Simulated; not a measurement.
# N4Be4Ca2, r2SCAN: a self-consistent calculation at fixed positions

Program: an electronic-structure code (development build), plane waves with its own PAW datasets. The cell is a slab in vacuum. It was generated, and needn't be a real material.

## Input

Lengths are in Å, energies in eV and positions fractional. Keys for the starting density, mixing and convergence are left out.

```yaml
crystal:
  lattice:
    - [5.245387, 0.0, 0.0]
    - [-0.745151, -5.210573, 0.0]
    - [0.0, 0.0, 20.06399973]
  atoms:
    - { symbol: "N", position: [0.553073, 0.427901, 0.50348012] }
    - { symbol: "N", position: [0.21544, 0.790548, 0.57358326] }
    - { symbol: "N", position: [0.085687, 0.942957, 0.44380871] }
    - { symbol: "N", position: [0.910302, 0.094393, 0.57214793] }
    - { symbol: Be, position: [0.053785, 0.926602, 0.51852277] }
    - { symbol: Be, position: [0.67198, 0.338706, 0.56855592] }
    - { symbol: Be, position: [0.565424, 0.421498, 0.42455106] }
    - { symbol: Be, position: [0.437616, 0.553549, 0.57544894] }
    - { symbol: Ca, position: [0.061174, 0.413013, 0.4754687] }
    - { symbol: Ca, position: [0.561792, 0.944644, 0.47260296] }
kpoints:
  mp_grid: { grid: [4, 4, 1], shift: [0.0, 0.5, 0.0] }
magnetization:
  spin_polarized: false
scf:
  occupations: { method: fermi_dirac }
hamiltonian:
  pseudopotentials: { kind: paw }
  xc: r2scan
basis:
  ecutwfc: 500
```

## Result

- Free energy: -5551.0611 eV per cell, -555.1061 eV per atom (its zero depends on the PAW datasets)
- Energy extrapolated to zero smearing: -5550.9497 eV per cell
- Valence electrons: 48
- k-points at the start of the run: 8
- Spin: not polarised

Electrons near each atom are the smooth valence density's integral over a sphere (radii in Å: N 1.02, Be 1.31, Ca 1.40). The spheres may overlap, only waves up to 11 Å⁻¹ are summed, and the values aren't ionic charges.

| Atom | Electrons |
|---|---|
| N 1 | 5.08 |
| N 2 | 4.63 |
| N 3 | 4.73 |
| N 4 | 4.61 |
| Be 5 | 4.29 |
| Be 6 | 2.79 |
| Be 7 | 2.23 |
| Be 8 | 2.36 |
| Ca 9 | 8.49 |
| Ca 10 | 8.47 |

Long-wave Fourier components of the smooth valence density, as its integral over the cell times exp(-iG·r), in electrons:

| h k l | d, Å | Re | Im |
|---|---|---|---|
| 0 0 1 | 20.064 | -45.0 | 0.68 |
| 0 0 2 | 10.032 | 36.9 | -0.63 |
| 0 0 3 | 6.688 | -26.1 | -0.60 |
| 0 1 0 | 5.211 | 4.34 | -0.55 |
| 1 0 0 | 5.193 | 3.11 | -2.24 |
| 0 1 1 | 5.043 | -4.27 | 0.92 |
| 0 1 -1 | 5.043 | -3.27 | 0.52 |
| 1 0 1 | 5.027 | -2.48 | 2.64 |
| 1 0 -1 | 5.027 | -2.79 | 1.28 |
| 0 0 4 | 5.016 | 15.3 | 2.99 |
| 0 1 2 | 4.624 | 2.98 | -1.38 |
| 0 1 -2 | 4.624 | 1.35 | -1.01 |
| 1 0 2 | 4.611 | 1.11 | -2.27 |
| 1 0 -2 | 4.611 | 1.46 | -0.12 |

This state isn't known to be the ground state.
